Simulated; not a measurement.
# Cu2S4, PBE: a self-consistent calculation at fixed positions

Program: an electronic-structure code (development build), plane waves with its own PAW datasets. The cell is a known structure type with other elements put in, at an estimated volume. It was generated, and needn't be a real material.

## Input

Lengths are in Å, energies in eV and positions fractional. Keys for the starting density, mixing and convergence are left out.

```yaml
crystal:
  lattice:
    - [1.5693292, 2.71815418, 0.0]
    - [-1.5693292, 2.71815418, 0.0]
    - [0.0, 0.0, 12.20600648]
  atoms:
    - { symbol: Cu, position: [0.3333, 0.3334, 0.25] }
    - { symbol: Cu, position: [0.6666, 0.6667, 0.75] }
    - { symbol: S, position: [0.3333, 0.3334, 0.623] }
    - { symbol: S, position: [0.6666, 0.6667, 0.123] }
    - { symbol: S, position: [0.3333, 0.3334, 0.877] }
    - { symbol: S, position: [0.6667, 0.6667, 0.377] }
kpoints:
  mp_grid: { grid: [7, 7, 2], shift: [0.0, 0.0, 0.5] }
magnetization:
  spin_polarized: false
scf:
  occupations: { method: fermi_dirac }
  lower_state_search: "off"
hamiltonian:
  pseudopotentials: { kind: paw }
  xc: pbe
total_charge: 2
basis:
  ecutwfc: 420
```

## Result

- Free energy: -16872.1331 eV per cell, -2812.0222 eV per atom (its zero depends on the PAW datasets)
- Energy extrapolated to zero smearing: -16872.0492 eV per cell
- Valence electrons: 60
- k-points at the start of the run: 49
- Spin: not polarised

Electrons near each atom are the smooth valence density's integral over a sphere (radii in Å: Cu 1.40, S 1.32). The spheres may overlap, only waves up to 11 Å⁻¹ are summed, and the values aren't ionic charges.

| Atom | Electrons |
|---|---|
| Cu 1 | 18.63 |
| Cu 2 | 18.63 |
| S 3 | 4.83 |
| S 4 | 4.83 |
| S 5 | 4.83 |
| S 6 | 4.83 |

Long-wave Fourier components of the smooth valence density, as its integral over the cell times exp(-iG·r), in electrons:

| h k l | d, Å | Re | Im |
|---|---|---|---|
| 0 0 2 | 6.103 | -34.6 | 0.00 |
| 0 0 4 | 3.051 | 19.1 | 0.00 |
| 0 1 0 | 2.718 | -17.8 | 0.01 |
| 1 0 0 | 2.718 | -17.8 | 0.00 |
| 1 1 0 | 2.718 | -17.8 | 0.00 |
| 0 1 1 | 2.653 | -18.9 | 0.01 |
| 0 1 -1 | 2.653 | 18.9 | -0.01 |
| 1 0 1 | 2.653 | -18.9 | -0.01 |
| 1 0 -1 | 2.653 | 18.9 | 0.01 |
| 1 1 1 | 2.653 | 18.9 | 0.00 |
| 1 1 -1 | 2.653 | -18.9 | 0.00 |
| 0 1 2 | 2.483 | 13.1 | 0.00 |
| 0 1 -2 | 2.483 | 13.1 | 0.00 |
| 1 0 2 | 2.483 | 13.1 | 0.01 |

This state isn't known to be the ground state.
